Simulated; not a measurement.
# Tm2SiB3Co6, PBE: a self-consistent calculation at fixed positions

Program: an electronic-structure code (development build), plane waves with its own PAW datasets. The cell is a crystal's, with a point defect. It was generated, and needn't be a real material.

## Input

Lengths are in Å, energies in eV and positions fractional. Keys for the starting density, mixing and convergence are left out.

```yaml
crystal:
  lattice:
    - [2.531998, 4.4034, 0.054038]
    - [-2.591224, 4.475338, 2.980821]
    - [2.722959, -4.475908, 3.09053]
  atoms:
    - { symbol: Tm, position: [0.961552, 0.001607, 0.969996] }
    - { symbol: Tm, position: [0.011221, 0.504625, 0.512299] }
    - { symbol: Si, position: [0.365863, 0.636351, 0.331792] }
    - { symbol: B, position: [0.336501, 0.164457, 0.831584] }
    - { symbol: B, position: [0.66188, 0.823736, 0.171806] }
    - { symbol: B, position: [0.701973, 0.330078, 0.679267] }
    - { symbol: Co, position: [0.456681, 0.518648, 0.977526] }
    - { symbol: Co, position: [0.55088, 0.997158, 0.520678] }
    - { symbol: Co, position: [0.493379, 0.249836, 0.241898] }
    - { symbol: Co, position: [0.471458, 0.760892, 0.744407] }
    - { symbol: Co, position: [0.988594, 0.508994, 0.997915] }
    - { symbol: Co, position: [0.995156, 0.027218, 0.518828] }
kpoints:
  mp_grid: { grid: [4, 4, 4], shift: [0.0, 0.0, 0.0] }
magnetization:
  spin_polarized: false
scf:
  occupations: { method: fermi_dirac }
  lower_state_search: "off"
hamiltonian:
  pseudopotentials: { kind: paw }
  xc: pbe
basis:
  ecutwfc: 420
```

## Result

- Free energy: -57686.5980 eV per cell, -4807.2165 eV per atom (its zero depends on the PAW datasets)
- Energy extrapolated to zero smearing: -57686.1171 eV per cell
- Valence electrons: 161
- k-points at the start of the run: 36
- Spin: not polarised

Electrons near each atom are the smooth valence density's integral over a sphere (radii in Å: Tm 1.40, Si 1.40, B 1.15, Co 1.39). The spheres may overlap, only waves up to 11 Å⁻¹ are summed, and the values aren't ionic charges.

| Atom | Electrons |
|---|---|
| Tm 1 | 21.03 |
| Tm 2 | 21.05 |
| Si 3 | 4.85 |
| B 4 | 2.94 |
| B 5 | 2.86 |
| B 6 | 3.08 |
| Co 7 | 17.36 |
| Co 8 | 17.31 |
| Co 9 | 17.32 |
| Co 10 | 17.29 |
| Co 11 | 17.34 |
| Co 12 | 17.33 |

Long-wave Fourier components of the smooth valence density, as its integral over the cell times exp(-iG·r), in electrons:

| h k l | d, Å | Re | Im |
|---|---|---|---|
| 0 0 1 | 5.130 | -0.05 | 11.1 |
| 0 1 0 | 4.958 | 0.33 | 0.71 |
| 0 1 -1 | 4.532 | 4.38 | -2.34 |
| 1 1 -1 | 4.438 | 3.98 | -2.37 |
| 1 0 0 | 4.423 | 4.93 | 2.42 |
| 1 1 0 | 3.936 | 0.95 | 9.69 |
| 1 0 -1 | 3.854 | -2.20 | -5.89 |
| 0 1 1 | 3.034 | -38.8 | 6.52 |
| 1 0 1 | 3.003 | 0.06 | 0.92 |
| 1 1 -2 | 2.975 | -1.19 | -2.47 |
| 1 2 -1 | 2.942 | 0.99 | 2.79 |
| 1 -1 0 | 2.898 | -3.13 | 13.9 |
| 0 1 -2 | 2.745 | -1.31 | 2.57 |
| 0 2 -1 | 2.666 | 0.26 | -8.36 |

This state isn't known to be the ground state.
